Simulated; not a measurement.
# Np2O4, PBE +U: a self-consistent calculation at fixed positions

Program: an electronic-structure code (development build), plane waves with its own PAW datasets. The cell is a known structure type with other elements put in, at an estimated volume. It was generated, and needn't be a real material.

## Input

Lengths are in Å, energies in eV and positions fractional. Keys for the starting density, mixing and convergence are left out.

```yaml
crystal:
  lattice:
    - [2.71750645, 2.71750645, 0.0]
    - [-2.71750645, 2.71750645, 0.0]
    - [0.0, 0.0, 5.43501291]
  atoms:
    - { symbol: Np, position: [0.0, 0.0, 0.0], spin: 3.0 }
    - { symbol: Np, position: [0.5, 0.5, 0.5], spin: 3.0 }
    - { symbol: O, position: [0.5, 0.0, 0.25] }
    - { symbol: O, position: [0.0, 0.5, 0.75] }
    - { symbol: O, position: [0.5, 0.0, 0.75] }
    - { symbol: O, position: [0.0, 0.5, 0.25] }
kpoints:
  mp_grid: { grid: [5, 5, 4], shift: [0.0, 0.0, 0.5] }
magnetization:
  spin_polarized: true
scf:
  occupations: { method: fermi_dirac }
hamiltonian:
  pseudopotentials: { kind: paw }
  xc: pbe
  hubbard:
    projectors: all-electron-ortho-atomic
    sites: [{ species: Np, l: f, u_eff: 5.25 }]
basis:
  ecutwfc: 420
```

## Result

- Free energy: -31403.9727 eV per cell, -5233.9955 eV per atom (its zero depends on the PAW datasets)
- Energy extrapolated to zero smearing: -31403.9727 eV per cell
- Valence electrons: 54
- k-points at the start of the run: 50 (the crystal's symmetry wasn't imposed)
- Spin: collinear
- Total spin moment of the cell: about 6.0 μB

Electrons near each atom are the smooth valence density's integral over a sphere (radii in Å: Np 1.40, O 0.95). The spheres may overlap, only waves up to 11 Å⁻¹ are summed, and the values aren't ionic charges. The spin moments are the program's own, from other spheres that don't overlap.

| Atom | Electrons | Spin moment, μB |
|---|---|---|
| Np 1 | 12.01 | 2.70 |
| Np 2 | 12.01 | 2.70 |
| O 3 | 5.76 | -0.02 |
| O 4 | 5.76 | -0.02 |
| O 5 | 5.76 | -0.02 |
| O 6 | 5.76 | -0.02 |

Long-wave Fourier components of the smooth valence density, as the integral over the cell of the density times exp(-iG·r), in electrons:

| h k l | d, Å | Re | Im |
|---|---|---|---|
| 0 1 1 | 3.138 | 13.8 | 0.00 |
| 0 1 -1 | 3.138 | 13.8 | 0.00 |
| 1 0 1 | 3.138 | 13.8 | 0.00 |
| 1 0 -1 | 3.138 | 13.8 | 0.00 |
| 0 0 2 | 2.717 | -5.96 | 0.00 |
| 1 1 0 | 2.717 | -5.96 | 0.00 |
| 1 -1 0 | 2.717 | -5.96 | 0.00 |
| 1 1 2 | 1.922 | 16.6 | 0.00 |
| 1 1 -2 | 1.922 | 16.6 | 0.00 |
| 1 -1 2 | 1.922 | 16.6 | 0.00 |
| 1 -1 -2 | 1.922 | 16.6 | 0.00 |
| 0 2 0 | 1.922 | 16.6 | 0.00 |
| 2 0 0 | 1.922 | 16.6 | 0.00 |
| 0 1 3 | 1.639 | 2.70 | 0.00 |

This state isn't known to be the ground state. An open f shell has many self-consistent states, and a run often ends in a higher one.
